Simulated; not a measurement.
# YB2Rh3, revPBE: a self-consistent calculation at fixed positions

Program: an electronic-structure code (development build), plane waves with its own PAW datasets. The cell is a known structure type with other elements put in, at an estimated volume. It was generated, and needn't be a real material.

## Input

Lengths are in Å, energies in eV and positions fractional. Keys for the starting density, mixing and convergence are left out.

```yaml
crystal:
  lattice:
    - [5.49260506, 0.0, 0.0]
    - [-2.74630253, 4.75674082, 0.0]
    - [0.0, 0.0, 3.0344112]
  atoms:
    - { symbol: "Y", position: [0.0, 0.0, 0.0] }
    - { symbol: B, position: [0.3333, 0.6667, 0.0] }
    - { symbol: B, position: [0.6666, 0.3333, 0.0] }
    - { symbol: Rh, position: [0.5, 0.0, 0.5] }
    - { symbol: Rh, position: [0.5, 0.5, 0.5] }
    - { symbol: Rh, position: [0.0, 0.5, 0.5] }
kpoints:
  mp_grid: { grid: [4, 4, 6], shift: [0.0, 0.0, 0.5] }
magnetization:
  spin_polarized: false
scf:
  occupations: { method: gaussian, width: 0.0719 }
  lower_state_search: "off"
hamiltonian:
  pseudopotentials: { kind: paw }
  xc: revpbe
basis:
  ecutwfc: 420
```

## Result

- Free energy: -23395.7742 eV per cell, -3899.2957 eV per atom (its zero depends on the PAW datasets)
- Energy extrapolated to zero smearing: -23395.7722 eV per cell
- Valence electrons: 68
- k-points at the start of the run: 21
- Spin: not polarised

Electrons near each atom are the smooth valence density's integral over a sphere (radii in Å: Y 1.40, B 1.15, Rh 1.40). The spheres may overlap, only waves up to 11 Å⁻¹ are summed, and the values aren't ionic charges.

| Atom | Electrons |
|---|---|
| Y 1 | 8.93 |
| B 2 | 3.04 |
| B 3 | 3.04 |
| Rh 4 | 16.63 |
| Rh 5 | 16.63 |
| Rh 6 | 16.63 |

Long-wave Fourier components of the smooth valence density, as its integral over the cell times exp(-iG·r), in electrons:

| h k l | d, Å | Re | Im |
|---|---|---|---|
| 0 1 0 | 4.757 | -8.33 | 0.00 |
| 1 0 0 | 4.757 | -8.33 | 0.00 |
| 1 -1 0 | 4.757 | -8.33 | 0.00 |
| 0 0 1 | 3.034 | -24.3 | 0.00 |
| 1 1 0 | 2.746 | -3.06 | 0.00 |
| 1 -2 0 | 2.746 | -3.06 | 0.00 |
| 2 -1 0 | 2.746 | -3.06 | 0.00 |
| 0 1 1 | 2.558 | 12.4 | 0.00 |
| 0 1 -1 | 2.558 | 12.4 | 0.00 |
| 1 0 1 | 2.558 | 12.4 | 0.00 |
| 1 0 -1 | 2.558 | 12.4 | 0.00 |
| 1 -1 1 | 2.558 | 12.4 | 0.00 |
| 1 -1 -1 | 2.558 | 12.4 | 0.00 |
| 0 2 0 | 2.378 | 28.2 | 0.00 |

This state isn't known to be the ground state.
